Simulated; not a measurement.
# Ge2Mg4, a composed functional: a self-consistent calculation at fixed positions

Program: an electronic-structure code (development build), plane waves with its own PAW datasets. The cell is strained, with displaced atoms. It was generated, and needn't be a real material.

## Input

Lengths are in Å, energies in eV and positions fractional. Keys for the starting density, mixing and convergence are left out.

```yaml
crystal:
  lattice:
    - [-3.250217, 6.491813, 3.26391]
    - [3.235404, 0.007561, 3.233976]
    - [3.250921, 3.250236, -0.007956]
  atoms:
    - { symbol: Ge, position: [0.996587, 0.99455, 0.979874] }
    - { symbol: Ge, position: [0.496461, 0.502277, 0.001457] }
    - { symbol: Mg, position: [0.145615, 0.364546, 0.274538] }
    - { symbol: Mg, position: [0.63052, 0.848337, 0.264883] }
    - { symbol: Mg, position: [0.365677, 0.138625, 0.760638] }
    - { symbol: Mg, position: [0.878618, 0.606607, 0.736092] }
kpoints:
  mp_grid: { grid: [1, 3, 3], shift: [0, 0, 0] }
magnetization:
  spin_polarized: false
scf:
  occupations: { method: cold, width: 0.1457 }
hamiltonian:
  pseudopotentials: { kind: paw }
  xc: { preset: r2scan0, exx: 0.151 }
basis:
  ecutwfc: 500
```

## Result

The hybrid ran on the mesh above. Its free energy and density were then corrected to a 3×5×5 mesh, by adding the change that an r2SCAN run showed between the two meshes.

- Free energy: -16311.6886 eV per cell, -2718.6148 eV per atom (its zero depends on the PAW datasets)
- Valence electrons: 68
- k-points at the start of the run: 5
- Spin: not polarised

Electrons near each atom are the smooth valence density's integral over a sphere (radii in Å: Ge 1.40, Mg 1.40). The spheres may overlap, only waves up to 11 Å⁻¹ are summed, and the values aren't ionic charges.

| Atom | Electrons |
|---|---|
| Ge 1 | 13.01 |
| Ge 2 | 13.01 |
| Mg 3 | 8.89 |
| Mg 4 | 8.84 |
| Mg 5 | 8.86 |
| Mg 6 | 8.84 |

Long-wave Fourier components of the smooth valence density, as its integral over the cell times exp(-iG·r), in electrons:

| h k l | d, Å | Re | Im |
|---|---|---|---|
| 1 0 0 | 7.513 | -0.12 | -1.10 |
| 1 0 1 | 3.918 | -1.18 | 2.12 |
| 0 1 1 | 3.912 | 2.75 | 1.05 |
| 0 1 0 | 3.904 | -1.71 | -0.11 |
| 0 0 1 | 3.758 | 19.9 | 1.39 |
| 2 0 0 | 3.757 | 18.9 | 1.20 |
| 1 1 1 | 3.745 | 23.8 | 1.95 |
| 1 -1 0 | 3.734 | 25.0 | 0.12 |
| 1 -1 -1 | 3.247 | -8.48 | 0.25 |
| 2 0 1 | 3.246 | -8.20 | 5.55 |
| 1 1 0 | 3.245 | -8.69 | -0.33 |
| 1 0 -1 | 2.989 | -1.06 | -2.69 |
| 2 1 1 | 2.979 | 2.15 | 0.73 |
| 2 -1 0 | 2.971 | -1.47 | -2.88 |

This state isn't known to be the ground state.
